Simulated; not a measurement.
# Ni2H, PBE0: a self-consistent calculation at fixed positions

Program: an electronic-structure code (development build), plane waves with its own PAW datasets. The cell matches entry 1530159 of the Crystallography Open Database, at 1.042 times its volume per atom.

## Input

Lengths are in Å, energies in eV and positions fractional. Keys for the starting density, mixing and convergence are left out.

```yaml
crystal:
  lattice:
    - [2.697046, 0.0, 0.0]
    - [-1.348523, 2.335713, 0.0]
    - [0.0, 0.0, 4.390304]
  atoms:
    - { symbol: Ni, position: [0.6667, 0.3333, 0.803] }
    - { symbol: Ni, position: [0.3333, 0.6667, 0.254] }
    - { symbol: H, position: [0.0, 0.0, 0.027] }
kpoints:
  mp_grid: { grid: [5, 5, 3], shift: [0, 0, 0] }
magnetization:
  spin_polarized: false
scf:
  occupations: { method: fermi_dirac }
hamiltonian:
  pseudopotentials: { kind: paw }
  xc: pbe0
basis:
  ecutwfc: 420
```

## Result

The hybrid ran on the mesh above. Its free energy and density were then corrected to a 8×8×4 mesh, by adding the change that a PBE run showed between the two meshes.

- Free energy: -11690.5487 eV per cell, -3896.8496 eV per atom (its zero depends on the PAW datasets)
- Valence electrons: 37
- k-points at the start of the run: 24
- Spin: not polarised

Electrons near each atom are the smooth valence density's integral over a sphere (radii in Å: Ni 1.38, H 0.66). The spheres may overlap, only waves up to 11 Å⁻¹ are summed, and the values aren't ionic charges.

| Atom | Electrons |
|---|---|
| Ni 1 | 17.69 |
| Ni 2 | 17.69 |
| H 3 | 0.68 |

Long-wave Fourier components of the smooth valence density, as its integral over the cell times exp(-iG·r), in electrons:

| h k l | d, Å | Re | Im |
|---|---|---|---|
| 0 0 1 | 4.390 | 5.50 | -0.99 |
| 0 1 0 | 2.336 | -11.3 | 0.00 |
| 1 0 0 | 2.336 | -11.3 | 0.00 |
| 1 -1 0 | 2.336 | -11.4 | 0.00 |
| 0 0 2 | 2.195 | -19.7 | 7.40 |
| 0 1 1 | 2.062 | 16.9 | -3.06 |
| 0 1 -1 | 2.062 | -19.4 | -3.53 |
| 1 0 1 | 2.062 | -19.4 | 3.53 |
| 1 0 -1 | 2.062 | 16.9 | 3.06 |
| 1 -1 1 | 2.062 | 16.9 | -3.06 |
| 1 -1 -1 | 2.062 | -19.4 | -3.52 |
| 0 1 2 | 1.600 | 12.0 | -4.49 |
| 0 1 -2 | 1.600 | 3.64 | 1.36 |
| 1 0 2 | 1.600 | 3.64 | -1.36 |

This state isn't known to be the ground state.
